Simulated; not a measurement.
# RhLiO2, PBEsol with spin-orbit coupling: a self-consistent calculation at fixed positions

Program: an electronic-structure code (development build), plane waves with its own PAW datasets. The cell is strained, with displaced atoms. It was generated, and needn't be a real material.

## Input

Lengths are in Å, energies in eV and positions fractional. Keys for the starting density, mixing and convergence are left out.

```yaml
crystal:
  lattice:
    - [2.977046, 0.039214, 0.031593]
    - [-1.454563, 2.587812, -0.028517]
    - [-1.427338, 0.826349, 4.668852]
  atoms:
    - { symbol: Rh, position: [0.05156, 0.103975, 0.957346], spin: 1, spin_axis: [-0.28826, 0.16689, 0.9429] }
    - { symbol: Li, position: [0.483967, 0.520617, 0.504991] }
    - { symbol: O, position: [0.31355, 0.769154, 0.736231] }
    - { symbol: O, position: [0.632779, 0.101451, 0.282001] }
kpoints:
  mp_grid: { grid: [7, 7, 4], shift: [0.0, 0.5, 0.5] }
magnetization:
  noncollinear: true
  spin_orbit: true
scf:
  occupations: { method: gaussian, width: 0.0144 }
hamiltonian:
  pseudopotentials: { kind: paw_fr }
  xc: pbesol
basis:
  ecutwfc: 420
```

## Result

- Free energy: -7663.2760 eV per cell, -1915.8190 eV per atom (its zero depends on the PAW datasets)
- Energy extrapolated to zero smearing: -7663.2760 eV per cell
- Valence electrons: 32
- k-points at the start of the run: 196
- Spin: spinor wavefunctions, with every site's spin moment under 0.01 μB

Electrons near each atom are the smooth valence density's integral over a sphere (radii in Å: Rh 1.40, Li 1.40, O 0.95). The spheres may overlap, only waves up to 11 Å⁻¹ are summed, and the values aren't ionic charges.

| Atom | Electrons |
|---|---|
| Rh 1 | 16.63 |
| Li 2 | 4.55 |
| O 3 | 5.72 |
| O 4 | 5.60 |

Long-wave Fourier components of the smooth valence density, as the integral over the cell of the density times exp(-iG·r), in electrons:

| h k l | d, Å | Re | Im |
|---|---|---|---|
| 0 0 1 | 4.688 | 9.31 | 3.70 |
| 1 0 0 | 2.576 | 2.79 | -3.79 |
| 0 1 0 | 2.568 | 9.20 | -3.79 |
| 1 -1 -1 | 2.504 | 8.64 | -0.20 |
| 1 0 -1 | 2.439 | 3.34 | -5.98 |
| 0 1 1 | 2.436 | 3.18 | -5.94 |
| 1 -1 0 | 2.420 | 2.53 | 4.99 |
| 0 0 2 | 2.344 | 1.92 | 5.03 |
| 1 0 1 | 2.112 | 14.5 | 0.41 |
| 0 1 -1 | 2.104 | 10.3 | -3.77 |
| 1 -1 -2 | 2.045 | 13.9 | -1.72 |
| 1 -1 1 | 1.914 | 4.36 | 3.08 |
| 0 1 2 | 1.902 | 3.49 | -0.84 |
| 1 0 -2 | 1.902 | 6.71 | -3.80 |

This state isn't known to be the ground state.
